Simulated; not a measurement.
# O2Zr2Ti3, PBE +U: a self-consistent calculation at fixed positions

Program: an electronic-structure code (development build), plane waves with its own PAW datasets. The cell is a crystal's, with a point defect. It was generated, and needn't be a real material.

## Input

Lengths are in Å, energies in eV and positions fractional. Keys for the starting density, mixing and convergence are left out.

```yaml
crystal:
  lattice:
    - [2.54927, 4.15294, -0.035728]
    - [2.436959, -4.086245, 0.036693]
    - [-0.001218, 0.054287, -6.230931]
  atoms:
    - { symbol: O, position: [0.78798, 0.250519, 0.978053] }
    - { symbol: O, position: [0.251699, 0.772982, 0.996283] }
    - { symbol: Zr, position: [0.995199, 0.988588, 0.498999] }
    - { symbol: Ti, position: [0.385633, 0.695568, 0.753141], spin: 1.0 }
    - { symbol: Ti, position: [0.681454, 0.39038, 0.267703], spin: -1.0 }
    - { symbol: Ti, position: [0.302038, 0.668804, 0.261716], spin: 1.0 }
    - { symbol: Zr, position: [0.996782, 0.995547, 0.018701] }
kpoints:
  mp_grid: { grid: [4, 4, 3], shift: [0.0, 0.0, 0.0] }
magnetization:
  spin_polarized: true
scf:
  occupations: { method: fermi_dirac }
hamiltonian:
  pseudopotentials: { kind: paw }
  xc: pbe
  hubbard:
    projectors: all-electron-ortho-atomic
    sites: [{ species: Ti, l: d, u_eff: 3.99 }]
basis:
  ecutwfc: 420
```

## Result

- Free energy: -16991.4116 eV per cell, -2427.3445 eV per atom (its zero depends on the PAW datasets)
- Energy extrapolated to zero smearing: -16991.3272 eV per cell
- Valence electrons: 72
- k-points at the start of the run: 26
- Spin: collinear
- Total spin moment of the cell: about 1.6 μB

Electrons near each atom are the smooth valence density's integral over a sphere (radii in Å: O 0.95, Zr 1.40, Ti 1.40). The spheres may overlap, only waves up to 11 Å⁻¹ are summed, and the values aren't ionic charges. The spin moments are the program's own, from other spheres that don't overlap.

| Atom | Electrons | Spin moment, μB |
|---|---|---|
| O 1 | 5.69 | 0.06 |
| O 2 | 6.01 | -0.08 |
| Zr 3 | 10.04 | 0.07 |
| Ti 4 | 11.23 | 0.80 |
| Ti 5 | 10.91 | -1.02 |
| Ti 6 | 11.41 | 0.77 |
| Zr 7 | 10.54 | -0.01 |

Long-wave Fourier components of the smooth valence density, as its integral over the cell times exp(-iG·r), in electrons:

| h k l | d, Å | Re | Im |
|---|---|---|---|
| 0 0 1 | 6.230 | 9.27 | -10.8 |
| 1 0 0 | 4.316 | 4.10 | -5.98 |
| 0 1 0 | 4.214 | 2.52 | 11.4 |
| 1 -1 0 | 4.118 | -5.64 | 6.27 |
| 1 0 1 | 3.562 | 5.96 | -1.48 |
| 1 0 -1 | 3.534 | -2.92 | 0.41 |
| 0 1 -1 | 3.506 | 6.61 | -6.78 |
| 0 1 1 | 3.475 | -3.39 | 6.35 |
| 1 -1 1 | 3.463 | -18.2 | 4.03 |
| 1 -1 -1 | 3.408 | 0.43 | -1.40 |
| 0 0 2 | 3.115 | -1.22 | 3.26 |
| 1 0 2 | 2.536 | 18.3 | 2.65 |
| 0 1 -2 | 2.517 | 18.8 | -4.28 |
| 1 0 -2 | 2.516 | 20.3 | 6.07 |

This state isn't known to be the ground state.
